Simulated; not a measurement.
# Eu5As5, r2SCAN: a self-consistent calculation at fixed positions

Program: an electronic-structure code (development build), plane waves with its own PAW datasets. The cell is a slab in vacuum. It was generated, and needn't be a real material.

## Input

Lengths are in Å, energies in eV and positions fractional. Keys for the starting density, mixing and convergence are left out.

```yaml
crystal:
  lattice:
    - [4.346797, 0.0, 0.0]
    - [0.000756, -4.344368, 0.0]
    - [0.0, 0.0, 27.181944]
  atoms:
    - { symbol: Eu, position: [0.79431, 0.287354, 0.057095] }
    - { symbol: Eu, position: [0.277734, 0.737869, 0.170287] }
    - { symbol: Eu, position: [0.770632, 0.288122, 0.283413] }
    - { symbol: Eu, position: [0.260891, 0.741476, 0.394277] }
    - { symbol: Eu, position: [0.787063, 0.217945, 0.507476] }
    - { symbol: As, position: [0.244022, 0.746257, 0.063716] }
    - { symbol: As, position: [0.758436, 0.275263, 0.165617] }
    - { symbol: As, position: [0.236537, 0.768038, 0.278448] }
    - { symbol: As, position: [0.720235, 0.273657, 0.399118] }
    - { symbol: As, position: [0.289535, 0.746358, 0.518728] }
kpoints:
  mp_grid: { grid: [4, 4, 1], shift: [0.5, 0.0, 0.0] }
magnetization:
  spin_polarized: false
scf:
  occupations: { method: fermi_dirac }
  lower_state_search: standard
hamiltonian:
  pseudopotentials: { kind: paw }
  xc: r2scan
basis:
  ecutwfc: 500
```

## Result

- Free energy: -68200.2561 eV per cell, -6820.0256 eV per atom (its zero depends on the PAW datasets)
- Energy extrapolated to zero smearing: -68200.1390 eV per cell
- Valence electrons: 160
- k-points at the start of the run: 8
- Spin: not polarised

Electrons near each atom are the smooth valence density's integral over a sphere (radii in Å: Eu 1.40, As 1.40). The spheres may overlap, only waves up to 11 Å⁻¹ are summed, and the values aren't ionic charges.

| Atom | Electrons |
|---|---|
| Eu 1 | 14.61 |
| Eu 2 | 14.61 |
| Eu 3 | 14.57 |
| Eu 4 | 14.57 |
| Eu 5 | 14.57 |
| As 6 | 14.12 |
| As 7 | 14.15 |
| As 8 | 14.17 |
| As 9 | 14.17 |
| As 10 | 14.01 |

Long-wave Fourier components of the smooth valence density, as its integral over the cell times exp(-iG·r), in electrons:

| h k l | d, Å | Re | Im |
|---|---|---|---|
| 0 0 1 | 27.182 | -18.0 | -87.2 |
| 0 0 2 | 13.591 | 16.7 | -11.2 |
| 0 0 3 | 9.061 | -18.7 | -22.1 |
| 0 0 4 | 6.795 | 10.8 | -17.6 |
| 0 0 5 | 5.436 | -14.1 | -4.59 |
| 0 0 6 | 4.530 | 2.33 | -25.9 |
| 1 0 0 | 4.347 | 1.65 | -0.74 |
| 0 1 0 | 4.344 | -7.95 | 1.37 |
| 1 0 1 | 4.292 | 4.78 | -1.48 |
| 1 0 -1 | 4.292 | 5.41 | 0.52 |
| 0 1 1 | 4.290 | -3.56 | 6.91 |
| 0 1 -1 | 4.290 | -4.87 | -6.51 |
| 1 0 2 | 4.140 | -2.36 | -0.92 |
| 1 0 -2 | 4.140 | 2.77 | 4.77 |

This state isn't known to be the ground state.
